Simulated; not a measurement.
# Al2Sb2Cd2, a composed functional: a self-consistent calculation at fixed positions

Program: an electronic-structure code (development build), plane waves with its own PAW datasets. The cell is a known structure type with other elements put in, then strained and with its atoms displaced. It was generated, and needn't be a real material.

## Input

Lengths are in Å, energies in eV and positions fractional. Keys for the starting density, mixing and convergence are left out.

```yaml
crystal:
  lattice:
    - [4.545992, 0.021052, -0.051232]
    - [0.021052, 4.608381, 0.048414]
    - [-0.091424, 0.086396, 8.347008]
  atoms:
    - { symbol: Al, position: [0.752225, 0.216164, 0.008442] }
    - { symbol: Al, position: [0.239187, 0.730572, 0.017866] }
    - { symbol: Sb, position: [0.184358, 0.242177, 0.257857] }
    - { symbol: Sb, position: [0.802322, 0.716563, 0.788701] }
    - { symbol: Cd, position: [0.236487, 0.304489, 0.637864] }
    - { symbol: Cd, position: [0.801933, 0.729515, 0.341687] }
kpoints:
  mp_grid: { grid: [4, 4, 2], shift: [0.0, 0.0, 0.5] }
magnetization:
  spin_polarized: false
scf:
  occupations: { method: fermi_dirac, width: 0.1079 }
  lower_state_search: "off"
hamiltonian:
  pseudopotentials: { kind: paw }
  xc: { exchange: rpw86, correlation: lyp }
basis:
  ecutwfc: 420
```

## Result

- Free energy: -30756.0459 eV per cell, -5126.0077 eV per atom (its zero depends on the PAW datasets)
- Energy extrapolated to zero smearing: -30756.0025 eV per cell
- Valence electrons: 76
- k-points at the start of the run: 16
- Spin: not polarised

Electrons near each atom are the smooth valence density's integral over a sphere (radii in Å: Al 1.40, Sb 1.40, Cd 1.40). The spheres may overlap, only waves up to 11 Å⁻¹ are summed, and the values aren't ionic charges.

| Atom | Electrons |
|---|---|
| Al 1 | 1.85 |
| Al 2 | 1.86 |
| Sb 3 | 13.09 |
| Sb 4 | 13.10 |
| Cd 5 | 18.65 |
| Cd 6 | 18.68 |

Long-wave Fourier components of the smooth valence density, as its integral over the cell times exp(-iG·r), in electrons:

| h k l | d, Å | Re | Im |
|---|---|---|---|
| 0 0 1 | 8.344 | -15.0 | -2.22 |
| 0 1 0 | 4.607 | -9.41 | 0.60 |
| 1 0 0 | 4.545 | 15.2 | -0.44 |
| 0 0 2 | 4.172 | -27.5 | 4.67 |
| 0 1 1 | 4.070 | 7.35 | -0.85 |
| 1 0 -1 | 4.029 | -7.32 | 9.20 |
| 0 1 -1 | 3.998 | 0.76 | 9.28 |
| 1 0 1 | 3.954 | 1.60 | 0.84 |
| 1 1 0 | 3.251 | -44.2 | 3.56 |
| 1 -1 0 | 3.220 | 41.0 | -1.65 |
| 0 1 2 | 3.125 | -25.9 | -0.17 |
| 1 0 -2 | 3.108 | 20.7 | -7.00 |
| 0 1 -2 | 3.061 | 31.1 | -4.31 |
| 1 0 2 | 3.040 | -36.5 | 2.21 |

This state isn't known to be the ground state.
